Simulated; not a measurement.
# Zn3As2, a composed functional: a self-consistent calculation at fixed positions

Program: an electronic-structure code (development build), plane waves with its own PAW datasets. The cell is a known structure type with other elements put in, then strained and with its atoms displaced. It was generated, and needn't be a real material.

## Input

Lengths are in Å, energies in eV and positions fractional. Keys for the starting density, mixing and convergence are left out.

```yaml
crystal:
  lattice:
    - [2.116357, 3.631341, 0.023414]
    - [-2.093137, 3.617935, 0.02278]
    - [0.001002, 0.042145, 6.677176]
  atoms:
    - { symbol: Zn, position: [0.964869, 0.045083, 0.002356] }
    - { symbol: As, position: [0.310602, 0.348499, 0.213956] }
    - { symbol: As, position: [0.666857, 0.670597, 0.738571] }
    - { symbol: Zn, position: [0.333777, 0.364329, 0.664176] }
    - { symbol: Zn, position: [0.637665, 0.691878, 0.3567] }
kpoints:
  mp_grid: { grid: [5, 5, 3], shift: [0.0, 0.0, 0.0] }
magnetization:
  spin_polarized: false
scf:
  occupations: { method: gaussian, width: 0.0523 }
  lower_state_search: "off"
hamiltonian:
  pseudopotentials: { kind: paw }
  xc: { exchange: rpw86, correlation: pbe }
basis:
  ecutwfc: 420
```

## Result

- Free energy: -19822.3560 eV per cell, -3964.4712 eV per atom (its zero depends on the PAW datasets)
- Energy extrapolated to zero smearing: -19822.3537 eV per cell
- Valence electrons: 66
- k-points at the start of the run: 38
- Spin: not polarised

Electrons near each atom are the smooth valence density's integral over a sphere (radii in Å: Zn 1.40, As 1.40). The spheres may overlap, only waves up to 11 Å⁻¹ are summed, and the values aren't ionic charges.

| Atom | Electrons |
|---|---|
| Zn 1 | 10.96 |
| As 2 | 14.06 |
| As 3 | 14.20 |
| Zn 4 | 11.30 |
| Zn 5 | 11.22 |

Long-wave Fourier components of the smooth valence density, as its integral over the cell times exp(-iG·r), in electrons:

| h k l | d, Å | Re | Im |
|---|---|---|---|
| 0 0 1 | 6.677 | 0.60 | 0.95 |
| 1 0 0 | 3.650 | -11.5 | 0.38 |
| 0 1 0 | 3.630 | -12.5 | -0.19 |
| 1 1 0 | 3.624 | -10.2 | -0.08 |
| 0 0 2 | 3.338 | -17.7 | -5.73 |
| 1 0 1 | 3.212 | 6.83 | -2.09 |
| 1 1 1 | 3.202 | 16.3 | 3.40 |
| 0 1 1 | 3.197 | 6.63 | -8.41 |
| 1 0 -1 | 3.194 | 20.6 | -0.31 |
| 0 1 -1 | 3.181 | 17.7 | -4.99 |
| 1 1 -1 | 3.168 | 7.32 | 1.79 |
| 1 0 2 | 2.472 | 3.76 | 3.61 |
| 1 1 2 | 2.471 | 32.9 | -0.48 |
| 0 1 2 | 2.465 | 4.95 | 2.13 |

This state isn't known to be the ground state.
